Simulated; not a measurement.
# LuAl, r2SCAN: a self-consistent calculation at fixed positions

Program: an electronic-structure code (development build), plane waves with its own PAW datasets. The cell is a known structure type with other elements put in, at an estimated volume. It was generated, and needn't be a real material.

## Input

Lengths are in Å, energies in eV and positions fractional. Keys for the starting density, mixing and convergence are left out.

```yaml
crystal:
  lattice:
    - [3.607417, 0.0, 0.0]
    - [0.0, 3.607417, 0.0]
    - [0.0, 0.0, 3.607417]
  atoms:
    - { symbol: Lu, position: [0.0, 0.0, 0.0] }
    - { symbol: Al, position: [0.5, 0.5, 0.5] }
kpoints:
  mp_grid: { grid: [5, 5, 5], shift: [0.5, 0.5, 0.5] }
magnetization:
  spin_polarized: false
scf:
  occupations: { method: fermi_dirac }
  lower_state_search: "off"
hamiltonian:
  pseudopotentials: { kind: paw }
  xc: r2scan
basis:
  ecutwfc: 500
```

## Result

- Free energy: -15284.9409 eV per cell, -7642.4705 eV per atom (its zero depends on the PAW datasets)
- Energy extrapolated to zero smearing: -15284.9302 eV per cell
- Valence electrons: 28
- k-points at the start of the run: 10
- Spin: not polarised

Electrons near each atom are the smooth valence density's integral over a sphere (radii in Å: Lu 1.40, Al 1.40). The spheres may overlap, only waves up to 11 Å⁻¹ are summed, and the values aren't ionic charges.

| Atom | Electrons |
|---|---|
| Lu 1 | 22.82 |
| Al 2 | 1.96 |

Long-wave Fourier components of the smooth valence density, as the integral over the cell of the density times exp(-iG·r), in electrons:

| h k l | d, Å | Re | Im |
|---|---|---|---|
| 0 0 1 | 3.607 | 17.9 | 0.00 |
| 0 1 0 | 3.607 | 17.9 | 0.00 |
| 1 0 0 | 3.607 | 17.9 | 0.00 |
| 0 1 1 | 2.551 | 15.5 | 0.00 |
| 0 1 -1 | 2.551 | 15.5 | 0.00 |
| 1 0 1 | 2.551 | 15.5 | 0.00 |
| 1 0 -1 | 2.551 | 15.5 | 0.00 |
| 1 1 0 | 2.551 | 15.5 | 0.00 |
| 1 -1 0 | 2.551 | 15.5 | 0.00 |
| 1 1 1 | 2.083 | 13.3 | 0.00 |
| 1 1 -1 | 2.083 | 13.3 | 0.00 |
| 1 -1 1 | 2.083 | 13.3 | 0.00 |
| 1 -1 -1 | 2.083 | 13.3 | 0.00 |
| 0 0 2 | 1.804 | 11.1 | 0.00 |

This state isn't known to be the ground state.
